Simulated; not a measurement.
# Ti3YbB, HSE06: a self-consistent calculation at fixed positions

Program: an electronic-structure code (development build), plane waves with its own PAW datasets. The cell is a known structure type with other elements put in, at an estimated volume. It was generated, and needn't be a real material.

## Input

Lengths are in Å, energies in eV and positions fractional. Keys for the starting density, mixing and convergence are left out.

```yaml
crystal:
  lattice:
    - [4.07405706, 0.0, 0.0]
    - [0.0, 4.07405706, 0.0]
    - [0.0, 0.0, 4.07405706]
  atoms:
    - { symbol: Ti, position: [0.0, 0.5, 0.5], spin: 1.0 }
    - { symbol: Ti, position: [0.5, 0.0, 0.5], spin: -1.0 }
    - { symbol: Ti, position: [0.5, 0.5, 0.0], spin: 1.0 }
    - { symbol: Yb, position: [0.0, 0.0, 0.0], spin: -1.0 }
    - { symbol: B, position: [0.5, 0.5, 0.5] }
kpoints:
  mp_grid: { grid: [5, 5, 5], shift: [0, 0, 0] }
magnetization:
  spin_polarized: true
scf:
  occupations: { method: fermi_dirac }
hamiltonian:
  pseudopotentials: { kind: paw }
  xc: hse06
basis:
  ecutwfc: 420
```

## Result

- Free energy: -21443.2841 eV per cell, -4288.6568 eV per atom (its zero depends on the PAW datasets)
- Energy extrapolated to zero smearing: -21443.2252 eV per cell
- Valence electrons: 63
- k-points at the start of the run: 18
- Spin: collinear
- Total spin moment of the cell: about 1.9 μB

Electrons near each atom are the smooth valence density's integral over a sphere (radii in Å: Ti 1.40, Yb 1.40, B 1.15). The spheres may overlap, only waves up to 11 Å⁻¹ are summed, and the values aren't ionic charges. The spin moments are the program's own, from other spheres that don't overlap.

| Atom | Electrons | Spin moment, μB |
|---|---|---|
| Ti 1 | 11.51 | 0.25 |
| Ti 2 | 11.51 | 0.25 |
| Ti 3 | 11.51 | 0.25 |
| Yb 4 | 22.61 | 0.14 |
| B 5 | 3.70 | 0.09 |

Long-wave Fourier components of the smooth valence density, as its integral over the cell times exp(-iG·r), in electrons:

| h k l | d, Å | Re | Im |
|---|---|---|---|
| 0 0 1 | 4.074 | 8.08 | 0.00 |
| 0 1 0 | 4.074 | 8.08 | 0.00 |
| 1 0 0 | 4.074 | 8.08 | 0.00 |
| 0 1 1 | 2.881 | 10.5 | 0.00 |
| 0 1 -1 | 2.881 | 10.5 | 0.00 |
| 1 0 1 | 2.881 | 10.5 | 0.00 |
| 1 0 -1 | 2.881 | 10.5 | 0.00 |
| 1 1 0 | 2.881 | 10.5 | 0.00 |
| 1 -1 0 | 2.881 | 10.5 | 0.00 |
| 1 1 1 | 2.352 | 30.2 | 0.00 |
| 1 1 -1 | 2.352 | 30.2 | 0.00 |
| 1 -1 1 | 2.352 | 30.2 | 0.00 |
| 1 -1 -1 | 2.352 | 30.2 | 0.00 |
| 0 0 2 | 2.037 | 27.5 | 0.00 |

This state isn't known to be the ground state.
